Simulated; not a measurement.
# SeCH2, a composed functional: a self-consistent calculation at fixed positions

Program: an electronic-structure code (development build), plane waves with its own PAW datasets. The system is an isolated atom, molecule or cluster in a periodic box.

## Input

Lengths are in Å, energies in eV and positions fractional. Keys for the starting density, mixing and convergence are left out.

```yaml
crystal:
  lattice:
    - [11.536761, 0.0, 0.0]
    - [0.0, 11.198088, 0.0]
    - [0.0, 0.0, 11.086466]
  atoms:
    - { symbol: Se, position: [0.589530172, 0.422883998, 0.451735584] }
    - { symbol: C, position: [0.482464524, 0.525623752, 0.48148107] }
    - { symbol: H, position: [0.410469828, 0.534842725, 0.427141725] }
    - { symbol: H, position: [0.488317661, 0.577116002, 0.572858275] }
kpoints:
  mp_grid: { grid: [1, 1, 1], shift: [0.0, 0.0, 0.0] }
magnetization:
  spin_polarized: false
scf:
  occupations: { method: gaussian, width: 0.018 }
  lower_state_search: "off"
hamiltonian:
  pseudopotentials: { kind: paw }
  xc: { exchange: { b88: 0.45, pbe: 0.55 }, correlation: vwn5 }
basis:
  ecutwfc: 420
```

## Result

- Free energy: -5801.3240 eV per cell, -1450.3310 eV per atom (its zero depends on the PAW datasets)
- Energy extrapolated to zero smearing: -5801.3240 eV per cell
- Valence electrons: 22
- k-points at the start of the run: 1
- Spin: not polarised

Electrons near each atom are the smooth valence density's integral over a sphere (radii in Å: Se 1.40, C 1.06, H 0.66). The spheres may overlap, only waves up to 11 Å⁻¹ are summed, and the values aren't ionic charges.

| Atom | Electrons |
|---|---|
| Se 1 | 15.29 |
| C 2 | 4.27 |
| H 3 | 0.95 |
| H 4 | 0.79 |

Long-wave Fourier components of the smooth valence density, as its integral over the cell times exp(-iG·r), in electrons:

| h k l | d, Å | Re | Im |
|---|---|---|---|
| 1 0 0 | 11.537 | -18.7 | 7.35 |
| 0 1 0 | 11.198 | -19.3 | -6.02 |
| 0 0 1 | 11.086 | -20.3 | -5.08 |
| 1 1 0 | 8.035 | 20.4 | -1.43 |
| 1 -1 0 | 8.035 | 12.5 | -11.0 |
| 1 0 1 | 7.994 | 19.4 | -2.57 |
| 1 0 -1 | 7.994 | 15.1 | -11.0 |
| 0 1 1 | 7.878 | 15.7 | 9.94 |
| 0 1 -1 | 7.878 | 19.9 | 1.13 |
| 1 1 1 | 6.506 | -18.8 | -3.41 |
| 1 1 -1 | 6.506 | -18.8 | 6.11 |
| 1 -1 1 | 6.506 | -15.2 | 7.61 |
| 1 -1 -1 | 6.506 | -7.99 | 12.7 |
| 2 0 0 | 5.768 | 10.7 | -11.2 |

This state isn't known to be the ground state.
